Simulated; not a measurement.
# ReO6Sr2Mn, r2SCAN +U: a self-consistent calculation at fixed positions

Program: an electronic-structure code (development build), plane waves with its own PAW datasets. The cell is a known structure type with other elements put in, then strained and with its atoms displaced. It was generated, and needn't be a real material. It carries a charge of +2 e.

## Input

Lengths are in Å, energies in eV and positions fractional. Keys for the starting density, mixing and convergence are left out.

```yaml
crystal:
  lattice:
    - [-0.004074, 5.555197, -0.018038]
    - [5.760495, -0.004074, -0.031124]
    - [2.900543, 2.788504, -4.118121]
  atoms:
    - { symbol: Re, position: [0.508402, 0.503039, 0.022216], spin: 2.0 }
    - { symbol: O, position: [0.227372, 0.243441, 0.497509] }
    - { symbol: O, position: [0.735151, 0.757938, 0.495233] }
    - { symbol: O, position: [0.25771, 0.258068, 0.005246] }
    - { symbol: O, position: [0.323406, 0.764335, 0.992986] }
    - { symbol: O, position: [0.813208, 0.734906, 0.951805] }
    - { symbol: O, position: [0.704998, 0.206282, 0.010628] }
    - { symbol: Sr, position: [0.734138, 0.232719, 0.523329] }
    - { symbol: Sr, position: [0.250306, 0.728203, 0.511167] }
    - { symbol: Mn, position: [0.035256, 0.957289, 0.00297], spin: -4.5 }
kpoints:
  mp_grid: { grid: [4, 4, 5], shift: [0.0, 0.0, 0.5] }
magnetization:
  spin_polarized: true
scf:
  occupations: { method: fermi_dirac }
hamiltonian:
  pseudopotentials: { kind: paw }
  xc: r2scan
  hubbard:
    projectors: all-electron-ortho-atomic
    sites: [{ species: Mn, l: d, u_eff: 6.04 }]
total_charge: 2
basis:
  ecutwfc: 500
```

## Result

- Free energy: -25333.1785 eV per cell, -2533.3179 eV per atom (its zero depends on the PAW datasets)
- Energy extrapolated to zero smearing: -25333.1345 eV per cell
- Valence electrons: 84
- k-points at the start of the run: 42
- Spin: collinear
- Total spin moment of the cell: about -4.0 μB

Electrons near each atom are the smooth valence density's integral over a sphere (radii in Å: Re 1.40, O 0.95, Sr 1.40, Mn 1.40). The spheres may overlap, only waves up to 11 Å⁻¹ are summed, and the values aren't ionic charges. The spin moments are the program's own, from other spheres that don't overlap.

| Atom | Electrons | Spin moment, μB |
|---|---|---|
| Re 1 | 14.03 | -0.14 |
| O 2 | 5.63 | 0.02 |
| O 3 | 5.57 | 0.20 |
| O 4 | 5.56 | 0.31 |
| O 5 | 5.80 | 0.01 |
| O 6 | 5.70 | 0.01 |
| O 7 | 5.53 | 0.30 |
| Sr 8 | 7.93 | 0.00 |
| Sr 9 | 7.93 | 0.00 |
| Mn 10 | 14.35 | -3.89 |

Eigenvalues of the Hubbard occupation matrices (spin up; spin down):

- Mn 10 3d: 0.03 0.03 0.03 0.08 0.08; 0.89 0.93 0.99 0.99 0.99

Long-wave Fourier components of the smooth valence density, as the integral over the cell of the density times exp(-iG·r), in electrons:

| h k l | d, Å | Re | Im |
|---|---|---|---|
| 0 1 1 | 4.735 | 0.26 | 4.38 |
| 0 1 0 | 4.687 | 2.43 | 3.62 |
| 1 0 1 | 4.611 | -2.01 | -0.59 |
| 1 0 0 | 4.583 | -1.36 | -2.13 |
| 0 0 1 | 4.093 | 19.5 | 0.74 |
| 1 -1 0 | 4.002 | 18.1 | -4.26 |
| 1 1 1 | 3.996 | 18.2 | -0.55 |
| 0 2 1 | 2.880 | 17.2 | 2.04 |
| 1 1 2 | 2.877 | 16.7 | -5.07 |
| 1 -1 -1 | 2.866 | 15.4 | -5.80 |
| 1 -1 1 | 2.857 | 16.2 | -8.30 |
| 1 1 0 | 2.842 | 16.2 | 2.17 |
| 2 0 1 | 2.778 | 18.0 | -0.23 |
| 0 1 2 | 2.477 | 0.04 | 3.35 |

This state isn't known to be the ground state.
